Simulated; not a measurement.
# Se15Ag8Er8, a composed functional: a self-consistent calculation at fixed positions

Program: an electronic-structure code (development build), plane waves with its own PAW datasets. The cell is a crystal's, with a point defect. It was generated, and needn't be a real material.

## Input

Lengths are in Å, energies in eV and positions fractional. Keys for the starting density, mixing and convergence are left out.

```yaml
crystal:
  lattice:
    - [6.809702, -0.026325, 0.011668]
    - [-0.045675, 13.989217, 3.988318]
    - [0.014178, -0.009852, 8.009137]
  atoms:
    - { symbol: Se, position: [0.108527, 0.226874, 0.255589] }
    - { symbol: Se, position: [0.078585, 0.225352, 0.75497] }
    - { symbol: Se, position: [0.415296, 0.781409, 0.227235] }
    - { symbol: Se, position: [0.398585, 0.781196, 0.725999] }
    - { symbol: Se, position: [0.593088, 0.269665, 0.502036] }
    - { symbol: Se, position: [0.575777, 0.274321, 0.990147] }
    - { symbol: Se, position: [0.907546, 0.734058, 0.026294] }
    - { symbol: Se, position: [0.909374, 0.719607, 0.526234] }
    - { symbol: Ag, position: [0.294745, 0.3767, 0.30814] }
    - { symbol: Ag, position: [0.298729, 0.376342, 0.814943] }
    - { symbol: Ag, position: [0.221849, 0.610794, 0.44969] }
    - { symbol: Ag, position: [0.193268, 0.614111, 0.922003] }
    - { symbol: Ag, position: [0.785193, 0.11942, 0.428296] }
    - { symbol: Ag, position: [0.790254, 0.120889, 0.929237] }
    - { symbol: Ag, position: [0.702316, 0.884482, 0.302222] }
    - { symbol: Ag, position: [0.704004, 0.875725, 0.817604] }
    - { symbol: Se, position: [0.497164, 0.033526, 0.354557] }
    - { symbol: Se, position: [0.489903, 0.023039, 0.844331] }
    - { symbol: Se, position: [0.014655, 0.966143, 0.124927] }
    - { symbol: Se, position: [0.008071, 0.974845, 0.621998] }
    - { symbol: Se, position: [0.99448, 0.473608, 0.910329] }
    - { symbol: Se, position: [0.50274, 0.518971, 0.115795] }
    - { symbol: Se, position: [0.52284, 0.52815, 0.635459] }
    - { symbol: Er, position: [0.294468, 0.132045, 0.039818] }
    - { symbol: Er, position: [0.289901, 0.136555, 0.545088] }
    - { symbol: Er, position: [0.212582, 0.876732, 0.433096] }
    - { symbol: Er, position: [0.224476, 0.871281, 0.954149] }
    - { symbol: Er, position: [0.796336, 0.381532, 0.18604] }
    - { symbol: Er, position: [0.79652, 0.370318, 0.7141] }
    - { symbol: Er, position: [0.715165, 0.622086, 0.321203] }
    - { symbol: Er, position: [0.716399, 0.62855, 0.821435] }
kpoints:
  mp_grid: { grid: [3, 2, 3], shift: [0.0, 0.5, 0.5] }
magnetization:
  spin_polarized: false
scf:
  occupations: { method: fermi_dirac, width: 0.0723 }
  lower_state_search: "off"
hamiltonian:
  pseudopotentials: { kind: paw }
  xc:
    exchange: { pbe: { weight: 1.0, kappa: 0.911, mu: 0.1319 } }
    correlation: pbe
basis:
  ecutwfc: 420
```

## Result

- Free energy: -237315.7096 eV per cell, -7655.3455 eV per atom (its zero depends on the PAW datasets)
- Energy extrapolated to zero smearing: -237314.2123 eV per cell
- Valence electrons: 568
- k-points at the start of the run: 9
- Spin: not polarised

Electrons near each atom are the smooth valence density's integral over a sphere (radii in Å: Se 1.40, Ag 1.40, Er 1.40). The spheres may overlap, only waves up to 11 Å⁻¹ are summed, and the values aren't ionic charges.

| Atom | Electrons |
|---|---|
| Se 1 | 15.10 |
| Se 2 | 15.11 |
| Se 3 | 15.12 |
| Se 4 | 15.06 |
| Se 5 | 15.04 |
| Se 6 | 15.13 |
| Se 7 | 15.06 |
| Se 8 | 15.03 |
| Ag 9 | 17.96 |
| Ag 10 | 17.99 |
| Ag 11 | 17.87 |
| Ag 12 | 17.98 |
| Ag 13 | 18.00 |
| Ag 14 | 17.95 |
| Ag 15 | 17.97 |
| Ag 16 | 17.98 |
| Se 17 | 15.11 |
| Se 18 | 15.08 |
| Se 19 | 15.12 |
| Se 20 | 15.02 |
| Se 21 | 15.22 |
| Se 22 | 15.09 |
| Se 23 | 15.13 |
| Er 24 | 20.01 |
| Er 25 | 20.06 |
| Er 26 | 20.04 |
| Er 27 | 20.13 |
| Er 28 | 20.01 |
| Er 29 | 20.02 |
| Er 30 | 19.97 |
| Er 31 | 20.04 |

Long-wave Fourier components of the smooth valence density, as the integral over the cell of the density times exp(-iG·r), in electrons:

| h k l | d, Å | Re | Im |
|---|---|---|---|
| 0 1 0 | 13.994 | 14.5 | -1.25 |
| 0 0 1 | 7.705 | 18.5 | 11.9 |
| 0 1 1 | 7.695 | -11.7 | -14.1 |
| 0 2 0 | 6.997 | -9.30 | -0.62 |
| 1 0 0 | 6.809 | -18.1 | -2.11 |
| 1 -1 0 | 6.141 | 12.6 | -29.5 |
| 1 1 0 | 6.105 | 4.24 | -19.4 |
| 0 1 -1 | 6.084 | -16.4 | 11.1 |
| 0 2 1 | 6.070 | 14.7 | 19.4 |
| 1 0 1 | 5.116 | 8.51 | 10.8 |
| 1 1 1 | 5.103 | -10.3 | -7.57 |
| 1 -1 -1 | 5.096 | -8.20 | 10.2 |
| 1 0 -1 | 5.089 | 14.6 | -6.39 |
| 1 -2 0 | 4.899 | -16.3 | 0.06 |

This state isn't known to be the ground state. Spin polarisation was switched off, and a magnetic state may lie much lower.
